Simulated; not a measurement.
# HCo2C, a composed functional: a self-consistent calculation at fixed positions

Program: an electronic-structure code (development build), plane waves with its own PAW datasets. The cell is a known structure type with other elements put in, then strained and with its atoms displaced. It was generated, and needn't be a real material.

## Input

Lengths are in Å, energies in eV and positions fractional. Keys for the starting density, mixing and convergence are left out.

```yaml
crystal:
  lattice:
    - [-0.021141, 2.638872, 2.62115]
    - [2.471548, 0.103206, 2.496803]
    - [2.556113, 2.59909, 0.018641]
  atoms:
    - { symbol: H, position: [0.966557, 0.967291, 0.052267] }
    - { symbol: Co, position: [0.24803, 0.284034, 0.252145] }
    - { symbol: Co, position: [0.728113, 0.782793, 0.819072] }
    - { symbol: C, position: [0.527012, 0.510415, 0.470808] }
kpoints:
  mp_grid: { grid: [6, 6, 6], shift: [0.5, 0.0, 0.0] }
magnetization:
  spin_polarized: false
scf:
  occupations: { method: fermi_dirac, width: 0.0229 }
  lower_state_search: "off"
hamiltonian:
  pseudopotentials: { kind: paw }
  xc: { exchange: { rpbe: 0.36, pbe: 0.64 }, correlation: pbesol }
basis:
  ecutwfc: 420
```

## Result

- Free energy: -10530.8526 eV per cell, -2632.7132 eV per atom (its zero depends on the PAW datasets)
- Energy extrapolated to zero smearing: -10530.8500 eV per cell
- Valence electrons: 39
- k-points at the start of the run: 108
- Spin: not polarised

Electrons near each atom are the smooth valence density's integral over a sphere (radii in Å: H 0.66, Co 1.39, C 1.06). The spheres may overlap, only waves up to 11 Å⁻¹ are summed, and the values aren't ionic charges.

| Atom | Electrons |
|---|---|
| H 1 | 0.56 |
| Co 2 | 16.95 |
| Co 3 | 17.09 |
| C 4 | 3.67 |

Long-wave Fourier components of the smooth valence density, as its integral over the cell times exp(-iG·r), in electrons:

| h k l | d, Å | Re | Im |
|---|---|---|---|
| 1 0 0 | 3.010 | -3.25 | 0.38 |
| 1 1 1 | 2.977 | -5.06 | 1.45 |
| 0 0 1 | 2.950 | 3.50 | -1.77 |
| 0 1 0 | 2.821 | -1.65 | 0.28 |
| 1 0 1 | 2.564 | -20.1 | 3.36 |
| 1 1 0 | 2.545 | -20.4 | 2.87 |
| 0 1 1 | 2.522 | -17.9 | 9.60 |
| 2 1 1 | 1.860 | 18.4 | -5.10 |
| 1 0 -1 | 1.831 | 17.3 | 4.86 |
| 1 1 2 | 1.822 | 14.9 | -9.01 |
| 1 -1 0 | 1.774 | 17.5 | 4.70 |
| 0 1 -1 | 1.757 | 17.5 | 0.20 |
| 1 2 1 | 1.754 | 15.1 | -9.00 |
| 2 1 0 | 1.574 | 1.66 | 0.25 |

This state isn't known to be the ground state.
